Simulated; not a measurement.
# Sm5N5, a composed functional: a self-consistent calculation at fixed positions

Program: an electronic-structure code (development build), plane waves with its own PAW datasets. The cell is a slab in vacuum. It was generated, and needn't be a real material.

## Input

Lengths are in Å, energies in eV and positions fractional. Keys for the starting density, mixing and convergence are left out.

```yaml
crystal:
  lattice:
    - [3.58219, 0.0, 0.0]
    - [-1.84322, -3.159371, 0.0]
    - [0.0, 0.0, 30.45804495]
  atoms:
    - { symbol: Sm, position: [0.074422, 0.88826, 0.27907241], spin: 5.0 }
    - { symbol: Sm, position: [0.403007, 0.589731, 0.37640734], spin: 5.0 }
    - { symbol: Sm, position: [0.686514, 0.211875, 0.47054385], spin: 5.0 }
    - { symbol: Sm, position: [0.117722, 0.921576, 0.57709834], spin: 5.0 }
    - { symbol: Sm, position: [0.412459, 0.574371, 0.66891749], spin: 5.0 }
    - { symbol: "N", position: [0.738522, 0.21653, 0.32876016], spin: 0.0 }
    - { symbol: "N", position: [0.075928, 0.877885, 0.42977394], spin: 0.0 }
    - { symbol: "N", position: [0.43234, 0.540446, 0.52007118], spin: 0.0 }
    - { symbol: "N", position: [0.748592, 0.245244, 0.62472308], spin: 0.0 }
    - { symbol: "N", position: [0.079631, 0.904462, 0.72092759], spin: 0.0 }
kpoints:
  mp_grid: { grid: [6, 6, 1], shift: [0.5, 0.0, 0.0] }
magnetization:
  spin_polarized: true
scf:
  occupations: { method: fermi_dirac }
hamiltonian:
  pseudopotentials: { kind: paw }
  xc: { exchange: slater, correlation: pbe }
efield:
  axis: 3
  dipole_correction: true
basis:
  ecutwfc: 420
```

## Result

- Free energy: -41730.2559 eV per cell, -4173.0256 eV per atom (its zero depends on the PAW datasets)
- Energy extrapolated to zero smearing: -41729.6139 eV per cell
- Valence electrons: 105
- k-points at the start of the run: 18
- Spin: collinear
- Total spin moment of the cell: about 24.9 μB

Electrons near each atom are the smooth valence density's integral over a sphere (radii in Å: Sm 1.40, N 1.02). The spheres may overlap, only waves up to 11 Å⁻¹ are summed, and the values aren't ionic charges. The spin moments are the program's own, from other spheres that don't overlap.

| Atom | Electrons | Spin moment, μB |
|---|---|---|
| Sm 1 | 13.78 | 5.53 |
| Sm 2 | 13.75 | 5.15 |
| Sm 3 | 13.82 | 4.88 |
| Sm 4 | 13.71 | 5.12 |
| Sm 5 | 13.74 | 5.08 |
| N 6 | 4.62 | -0.20 |
| N 7 | 4.67 | -0.30 |
| N 8 | 4.54 | -0.44 |
| N 9 | 4.68 | -0.28 |
| N 10 | 4.26 | -1.57 |

Long-wave Fourier components of the smooth valence density, as the integral over the cell of the density times exp(-iG·r), in electrons:

| h k l | d, Å | Re | Im |
|---|---|---|---|
| 0 0 1 | 30.458 | -67.9 | -5.87 |
| 0 0 2 | 15.229 | 1.56 | 0.77 |
| 0 0 3 | 10.153 | 23.6 | 5.00 |
| 0 0 4 | 7.614 | -4.55 | 1.02 |
| 0 0 5 | 6.092 | -10.4 | -9.84 |
| 0 0 6 | 5.076 | 1.26 | 6.45 |
| 0 0 7 | 4.351 | 7.89 | 3.18 |
| 0 0 8 | 3.807 | -1.44 | -0.43 |
| 0 0 9 | 3.384 | -4.96 | -15.9 |
| 0 1 0 | 3.159 | 4.15 | 8.53 |
| 0 1 1 | 3.143 | -0.36 | -5.50 |
| 0 1 -1 | 3.143 | -1.44 | 3.57 |
| 1 -1 0 | 3.138 | 4.19 | -5.93 |
| 1 -1 1 | 3.122 | -2.91 | 5.08 |

This state isn't known to be the ground state. An open f shell has many self-consistent states, and a run often ends in a higher one.
